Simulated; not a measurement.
# Ir4As8, a composed functional: a self-consistent calculation at fixed positions

Program: an electronic-structure code (development build), plane waves with its own PAW datasets. The cell is strained, with displaced atoms. It was generated, and needn't be a real material.

## Input

Lengths are in Å, energies in eV and positions fractional. Keys for the starting density, mixing and convergence are left out.

```yaml
crystal:
  lattice:
    - [5.979035, 0.017922, 0.047906]
    - [0.017972, 5.945867, 0.008487]
    - [-2.350687, 0.000732, 5.628274]
  atoms:
    - { symbol: Ir, position: [0.281542, 0.987608, 0.294914] }
    - { symbol: Ir, position: [0.717578, 0.490808, 0.206689] }
    - { symbol: Ir, position: [0.711047, 0.013422, 0.689354] }
    - { symbol: Ir, position: [0.291741, 0.517287, 0.796235] }
    - { symbol: As, position: [0.338882, 0.354121, 0.170741] }
    - { symbol: As, position: [0.669044, 0.862553, 0.319498] }
    - { symbol: As, position: [0.661838, 0.627017, 0.819696] }
    - { symbol: As, position: [0.334131, 0.128686, 0.693271] }
    - { symbol: As, position: [0.159565, 0.633105, 0.360224] }
    - { symbol: As, position: [0.840853, 0.132403, 0.12993] }
    - { symbol: As, position: [0.844843, 0.363835, 0.629159] }
    - { symbol: As, position: [0.137486, 0.868401, 0.865178] }
kpoints:
  mp_grid: { grid: [3, 3, 3], shift: [0.0, 0.0, 0.5] }
magnetization:
  spin_polarized: false
scf:
  occupations: { method: fermi_dirac }
  lower_state_search: "off"
hamiltonian:
  pseudopotentials: { kind: paw }
  xc: { exchange: r2scan, correlation: pbesol }
basis:
  ecutwfc: 500
```

## Result

- Free energy: -86814.5153 eV per cell, -7234.5429 eV per atom (its zero depends on the PAW datasets)
- Energy extrapolated to zero smearing: -86814.5150 eV per cell
- Valence electrons: 188
- k-points at the start of the run: 14
- Spin: not polarised

Electrons near each atom are the smooth valence density's integral over a sphere (radii in Å: Ir 1.40, As 1.40). The spheres may overlap, only waves up to 11 Å⁻¹ are summed, and the values aren't ionic charges.

| Atom | Electrons |
|---|---|
| Ir 1 | 16.45 |
| Ir 2 | 16.49 |
| Ir 3 | 16.48 |
| Ir 4 | 16.46 |
| As 5 | 14.61 |
| As 6 | 14.65 |
| As 7 | 14.65 |
| As 8 | 14.53 |
| As 9 | 14.40 |
| As 10 | 14.39 |
| As 11 | 14.43 |
| As 12 | 14.42 |

Long-wave Fourier components of the smooth valence density, as its integral over the cell times exp(-iG·r), in electrons:

| h k l | d, Å | Re | Im |
|---|---|---|---|
| 0 1 0 | 5.946 | 0.77 | -0.10 |
| 0 0 1 | 5.647 | 0.56 | -0.11 |
| 1 0 0 | 5.535 | -9.82 | 1.06 |
| 1 0 -1 | 5.012 | -0.69 | -1.61 |
| 0 1 1 | 4.100 | -6.51 | -1.15 |
| 0 1 -1 | 4.089 | -7.51 | -0.97 |
| 1 1 0 | 4.065 | 3.92 | 0.20 |
| 1 -1 0 | 4.038 | -0.99 | -1.66 |
| 1 1 -1 | 3.839 | 22.6 | -0.74 |
| 1 -1 -1 | 3.825 | 25.4 | -2.92 |
| 1 0 1 | 3.368 | 0.40 | -2.42 |
| 1 0 -2 | 3.019 | -10.7 | 1.64 |
| 0 2 0 | 2.973 | 30.0 | -1.60 |
| 2 0 -1 | 2.968 | 2.32 | -2.38 |

This state isn't known to be the ground state.
